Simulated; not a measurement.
# K2O4Cr2, r2SCAN +U: a self-consistent calculation at fixed positions

Program: an electronic-structure code (development build), plane waves with its own PAW datasets. The cell matches entry 1534559 of the Crystallography Open Database, at 1.011 times its volume per atom.

## Input

Lengths are in Å, energies in eV and positions fractional. Keys for the starting density, mixing and convergence are left out.

```yaml
crystal:
  lattice:
    - [1.52746888, 0.88188819, 5.98502832]
    - [-3.05493776, 1.76377638, 11.97005665]
    - [0.0, -1.76377638, 5.98502832]
  atoms:
    - { symbol: K, position: [0.0, 0.0, 0.0] }
    - { symbol: K, position: [0.0, 0.5, 0.0] }
    - { symbol: O, position: [0.2241, 0.11205, 0.2241] }
    - { symbol: O, position: [0.2241, 0.61205, 0.2241] }
    - { symbol: O, position: [0.7759, 0.38795, 0.7759] }
    - { symbol: O, position: [0.7759, 0.88795, 0.7759] }
    - { symbol: Cr, position: [0.5, 0.25, 0.5] }
    - { symbol: Cr, position: [0.5, 0.75, 0.5] }
kpoints:
  mp_grid: { grid: [7, 4, 7], shift: [0.5, 0.5, 0.5] }
magnetization:
  spin_polarized: true
scf:
  occupations: { method: fermi_dirac }
hamiltonian:
  pseudopotentials: { kind: paw }
  xc: r2scan
  hubbard:
    projectors: all-electron-ortho-atomic
    sites: [{ species: Cr, l: d, u_eff: 2.8 }]
basis:
  ecutwfc: 500
```

## Result

- Free energy: -12128.5238 eV per cell, -1516.0655 eV per atom (its zero depends on the PAW datasets)
- Energy extrapolated to zero smearing: -12128.5238 eV per cell
- Valence electrons: 70
- k-points at the start of the run: 98 (the crystal's symmetry wasn't imposed)
- Spin: collinear
- Total spin moment of the cell: about 6.0 μB

Electrons near each atom are the smooth valence density's integral over a sphere (radii in Å: K 1.40, O 0.95, Cr 1.40). The spheres may overlap, only waves up to 11 Å⁻¹ are summed, and the values aren't ionic charges. The spin moments are the program's own, from other spheres that don't overlap.

| Atom | Electrons | Spin moment, μB |
|---|---|---|
| K 1 | 7.98 | 0.00 |
| K 2 | 7.98 | 0.00 |
| O 3 | 5.76 | -0.02 |
| O 4 | 5.76 | -0.02 |
| O 5 | 5.76 | -0.02 |
| O 6 | 5.76 | -0.02 |
| Cr 7 | 13.71 | 2.55 |
| Cr 8 | 13.71 | 2.55 |

Long-wave Fourier components of the smooth valence density, as its integral over the cell times exp(-iG·r), in electrons:

| h k l | d, Å | Re | Im |
|---|---|---|---|
| 1 2 1 | 5.985 | -20.3 | 0.00 |
| 2 4 2 | 2.993 | 18.1 | 0.00 |
| 0 0 1 | 2.617 | -5.37 | 0.00 |
| 0 2 0 | 2.617 | -5.37 | 0.00 |
| 1 0 0 | 2.617 | -5.37 | 0.00 |
| 1 2 0 | 2.538 | 9.71 | 0.00 |
| 0 2 1 | 2.538 | 9.71 | 0.00 |
| 1 0 1 | 2.538 | 9.71 | 0.00 |
| 1 2 2 | 2.279 | 33.9 | 0.00 |
| 1 4 1 | 2.279 | 33.9 | 0.00 |
| 2 2 1 | 2.279 | 33.9 | 0.00 |
| 2 4 1 | 2.130 | 1.98 | 0.00 |
| 1 4 2 | 2.130 | 1.98 | 0.00 |
| 2 2 2 | 2.130 | 1.98 | 0.00 |

This state isn't known to be the ground state.
